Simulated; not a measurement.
# Te7Au2Ag2, PBEsol: a self-consistent calculation at fixed positions

Program: an electronic-structure code (development build), plane waves with its own PAW datasets. The cell is a crystal's, with a point defect. It was generated, and needn't be a real material.

## Input

Lengths are in Å, energies in eV and positions fractional. Keys for the starting density, mixing and convergence are left out.

```yaml
crystal:
  lattice:
    - [-2.909245, 0.040573, 8.140382]
    - [0.123314, 4.497737, 0.067724]
    - [-8.99908, -0.246079, -0.197423]
  atoms:
    - { symbol: Te, position: [0.003808, 0.018174, 0.688602] }
    - { symbol: Te, position: [0.484354, 0.084244, 0.791302] }
    - { symbol: Te, position: [0.001107, 0.913456, 0.303342] }
    - { symbol: Te, position: [0.505653, 0.940366, 0.177931] }
    - { symbol: Au, position: [0.975093, 0.992778, 0.98626] }
    - { symbol: Au, position: [0.50311, 0.992761, 0.510489] }
    - { symbol: Ag, position: [0.23251, 0.431059, 0.25841] }
    - { symbol: Ag, position: [0.748448, 0.572534, 0.737877] }
    - { symbol: Te, position: [0.244504, 0.450269, 0.947385] }
    - { symbol: Te, position: [0.297677, 0.405357, 0.574875] }
    - { symbol: Te, position: [0.73247, 0.579766, 0.053072] }
kpoints:
  mp_grid: { grid: [3, 4, 2], shift: [0.5, 0.5, 0.5] }
magnetization:
  spin_polarized: false
scf:
  occupations: { method: fermi_dirac }
  lower_state_search: "off"
hamiltonian:
  pseudopotentials: { kind: paw }
  xc: pbesol
basis:
  ecutwfc: 420
```

## Result

- Free energy: -89365.9919 eV per cell, -8124.1811 eV per atom (its zero depends on the PAW datasets)
- Energy extrapolated to zero smearing: -89365.8881 eV per cell
- Valence electrons: 188
- k-points at the start of the run: 12
- Spin: not polarised

Electrons near each atom are the smooth valence density's integral over a sphere (radii in Å: Te 1.40, Au 1.40, Ag 1.40). The spheres may overlap, only waves up to 11 Å⁻¹ are summed, and the values aren't ionic charges.

| Atom | Electrons |
|---|---|
| Te 1 | 14.01 |
| Te 2 | 14.19 |
| Te 3 | 13.94 |
| Te 4 | 14.14 |
| Au 5 | 17.78 |
| Au 6 | 17.92 |
| Ag 7 | 17.96 |
| Ag 8 | 17.91 |
| Te 9 | 14.05 |
| Te 10 | 14.08 |
| Te 11 | 14.16 |

Long-wave Fourier components of the smooth valence density, as its integral over the cell times exp(-iG·r), in electrons:

| h k l | d, Å | Re | Im |
|---|---|---|---|
| 0 0 1 | 8.528 | 12.2 | 9.98 |
| 1 0 0 | 8.200 | -3.67 | -12.2 |
| 1 0 1 | 7.149 | -0.70 | 9.84 |
| 1 0 -1 | 5.152 | 32.6 | 16.6 |
| 0 1 0 | 4.491 | 14.0 | 0.22 |
| 1 0 2 | 4.396 | 4.92 | 8.06 |
| 0 0 2 | 4.264 | -11.1 | -14.0 |
| 2 0 1 | 4.259 | -22.0 | -5.73 |
| 2 0 0 | 4.100 | 12.2 | 4.30 |
| 0 1 -1 | 4.078 | -19.4 | 7.44 |
| 1 1 0 | 3.987 | -25.8 | 18.2 |
| 1 -1 0 | 3.893 | 30.9 | 4.92 |
| 0 1 1 | 3.877 | -0.82 | 5.28 |
| 1 -1 1 | 3.849 | 34.9 | 4.83 |

This state isn't known to be the ground state.
